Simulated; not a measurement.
# CrF3Na, LDA +U: a self-consistent calculation at fixed positions

Program: an electronic-structure code (development build), plane waves with its own PAW datasets. The cell is a known structure type with other elements put in, at an estimated volume. It was generated, and needn't be a real material.

## Input

Lengths are in Å, energies in eV and positions fractional. Keys for the starting density, mixing and convergence are left out.

```yaml
crystal:
  lattice:
    - [4.32420494, 0.0, 0.0]
    - [0.0, 4.32420494, 0.0]
    - [0.0, 0.0, 4.32420494]
  symmetry: { detect: false, time_reversal: true }
  atoms:
    - { symbol: Cr, position: [0.0, 0.0, 0.0], spin: 4.0 }
    - { symbol: F, position: [0.5, 0.0, 0.0] }
    - { symbol: F, position: [0.0, 0.5, 0.0] }
    - { symbol: F, position: [0.0, 0.0, 0.5] }
    - { symbol: Na, position: [0.5, 0.5, 0.5] }
kpoints:
  mp_grid: { grid: [4, 4, 4], shift: [0.0, 0.0, 0.0] }
magnetization:
  spin_polarized: true
scf:
  occupations: { method: fermi_dirac, width: 0.0171 }
  lower_state_search: "off"
hamiltonian:
  pseudopotentials: { kind: paw }
  xc: lda
  hubbard:
    projectors: all-electron-ortho-atomic
    sites: [{ l: d, u_eff: 3.6, site: 0 }]
basis:
  ecutwfc: 420
```

## Result

- Free energy: -7171.6178 eV per cell, -1434.3236 eV per atom (its zero depends on the PAW datasets)
- Energy extrapolated to zero smearing: -7171.6175 eV per cell
- Valence electrons: 44
- k-points at the start of the run: 36
- Spin: collinear
- Total spin moment of the cell: about 4.0 μB

Electrons near each atom are the smooth valence density's integral over a sphere (radii in Å: Cr 1.40, F 0.96, Na 1.40). The spheres may overlap, only waves up to 11 Å⁻¹ are summed, and the values aren't ionic charges. The spin moments are the program's own, from other spheres that don't overlap.

| Atom | Electrons | Spin moment, μB |
|---|---|---|
| Cr 1 | 12.97 | 3.29 |
| F 2 | 6.66 | 0.00 |
| F 3 | 6.67 | 0.04 |
| F 4 | 6.66 | 0.01 |
| Na 5 | 8.05 | 0.00 |

Eigenvalues of the Hubbard occupation matrices (spin up; spin down):

- Cr 1 3d: 0.17 0.96 0.99 0.99 0.99; 0.04 0.04 0.04 0.08 0.09

Long-wave Fourier components of the smooth valence density, as its integral over the cell times exp(-iG·r), in electrons:

| h k l | d, Å | Re | Im |
|---|---|---|---|
| 0 0 1 | 4.324 | 10.0 | 0.00 |
| 0 1 0 | 4.324 | 9.94 | 0.00 |
| 1 0 0 | 4.324 | 10.0 | 0.00 |
| 0 1 1 | 3.058 | 10.5 | 0.00 |
| 0 1 -1 | 3.058 | 10.5 | 0.00 |
| 1 0 1 | 3.058 | 10.6 | 0.00 |
| 1 0 -1 | 3.058 | 10.6 | 0.00 |
| 1 1 0 | 3.058 | 10.5 | 0.00 |
| 1 -1 0 | 3.058 | 10.5 | 0.00 |
| 1 1 1 | 2.497 | -12.5 | 0.00 |
| 1 1 -1 | 2.497 | -12.5 | 0.00 |
| 1 -1 1 | 2.497 | -12.5 | 0.00 |
| 1 -1 -1 | 2.497 | -12.5 | 0.00 |
| 0 0 2 | 2.162 | 25.9 | 0.00 |

This state isn't known to be the ground state.
